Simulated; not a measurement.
# O12Cd4Ge4Zn, RPBE: a self-consistent calculation at fixed positions

Program: an electronic-structure code (development build), plane waves with its own PAW datasets. The cell is a crystal's, with a point defect. It was generated, and needn't be a real material. It carries a charge of +1 e.

## Input

Lengths are in Å, energies in eV and positions fractional. Keys for the starting density, mixing and convergence are left out.

```yaml
crystal:
  lattice:
    - [8.060697, 4.445065, 0.126572]
    - [-2.723041, 4.507665, 0.100559]
    - [0.030767, -2.873993, 4.914919]
  atoms:
    - { symbol: O, position: [0.286406, 0.243471, 0.73139] }
    - { symbol: O, position: [0.790797, 0.765665, 0.733759] }
    - { symbol: O, position: [0.0858, 0.650669, 0.691543] }
    - { symbol: O, position: [0.589362, 0.158419, 0.717007] }
    - { symbol: O, position: [0.486627, 0.68962, 0.732332] }
    - { symbol: O, position: [0.983764, 0.193905, 0.724301] }
    - { symbol: O, position: [0.221488, 0.258053, 0.282889] }
    - { symbol: O, position: [0.729313, 0.775827, 0.308042] }
    - { symbol: O, position: [0.404303, 0.841098, 0.296882] }
    - { symbol: O, position: [0.904231, 0.359159, 0.283531] }
    - { symbol: O, position: [0.015642, 0.833897, 0.291532] }
    - { symbol: O, position: [0.511355, 0.343118, 0.287142] }
    - { symbol: Cd, position: [0.199938, 0.549089, 0.115815] }
    - { symbol: Cd, position: [0.697209, 0.042909, 0.096396] }
    - { symbol: Cd, position: [0.308877, 0.949659, 0.888545] }
    - { symbol: Cd, position: [0.814188, 0.436109, 0.913164] }
    - { symbol: Ge, position: [0.078563, 0.238401, 0.47695] }
    - { symbol: Ge, position: [0.57791, 0.746307, 0.475752] }
    - { symbol: Ge, position: [0.42696, 0.270745, 0.528134] }
    - { symbol: Ge, position: [0.91827, 0.767809, 0.534082] }
    - { symbol: Zn, position: [0.448977, 0.494737, 0.047391] }
kpoints:
  mp_grid: { grid: [2, 4, 4], shift: [0.5, 0.5, 0.0] }
magnetization:
  spin_polarized: false
scf:
  occupations: { method: methfessel_paxton, width: 0.2551 }
  lower_state_search: "off"
hamiltonian:
  pseudopotentials: { kind: paw }
  xc: rpbe
total_charge: 1
basis:
  ecutwfc: 420
```

## Result

- Free energy: -60413.0407 eV per cell, -2876.8115 eV per atom (its zero depends on the PAW datasets)
- Energy extrapolated to zero smearing: -60413.0396 eV per cell
- Valence electrons: 219
- k-points at the start of the run: 16
- Spin: not polarised

Electrons near each atom are the smooth valence density's integral over a sphere (radii in Å: O 0.95, Cd 1.40, Ge 1.40, Zn 1.40). The spheres may overlap, only waves up to 11 Å⁻¹ are summed, and the values aren't ionic charges.

| Atom | Electrons |
|---|---|
| O 1 | 5.76 |
| O 2 | 5.71 |
| O 3 | 5.71 |
| O 4 | 5.71 |
| O 5 | 5.68 |
| O 6 | 5.69 |
| O 7 | 5.70 |
| O 8 | 5.74 |
| O 9 | 5.78 |
| O 10 | 5.70 |
| O 11 | 5.68 |
| O 12 | 5.80 |
| Cd 13 | 18.81 |
| Cd 14 | 18.67 |
| Cd 15 | 18.78 |
| Cd 16 | 18.67 |
| Ge 17 | 13.76 |
| Ge 18 | 14.09 |
| Ge 19 | 13.87 |
| Ge 20 | 14.20 |
| Zn 21 | 12.28 |

Long-wave Fourier components of the smooth valence density, as the integral over the cell of the density times exp(-iG·r), in electrons:

| h k l | d, Å | Re | Im |
|---|---|---|---|
| 1 0 0 | 8.862 | -10.1 | -3.19 |
| 0 0 1 | 4.982 | 3.41 | -2.55 |
| 1 0 -1 | 4.947 | -7.89 | -3.24 |
| 0 1 0 | 4.729 | -8.77 | -0.67 |
| 0 1 -1 | 4.577 | -10.3 | -10.7 |
| 1 -1 0 | 4.463 | 1.69 | 6.88 |
| 2 0 0 | 4.431 | -6.16 | 11.2 |
| 1 1 -1 | 4.242 | -0.03 | 5.01 |
| 1 1 0 | 3.932 | -20.0 | 5.18 |
| 1 0 1 | 3.917 | -9.75 | 0.68 |
| 1 -1 1 | 3.911 | -16.3 | -0.14 |
| 2 0 -1 | 3.866 | -34.1 | 7.17 |
| 2 -1 0 | 3.510 | -9.88 | -6.33 |
| 2 1 -1 | 3.355 | -2.00 | -4.13 |

This state isn't known to be the ground state.
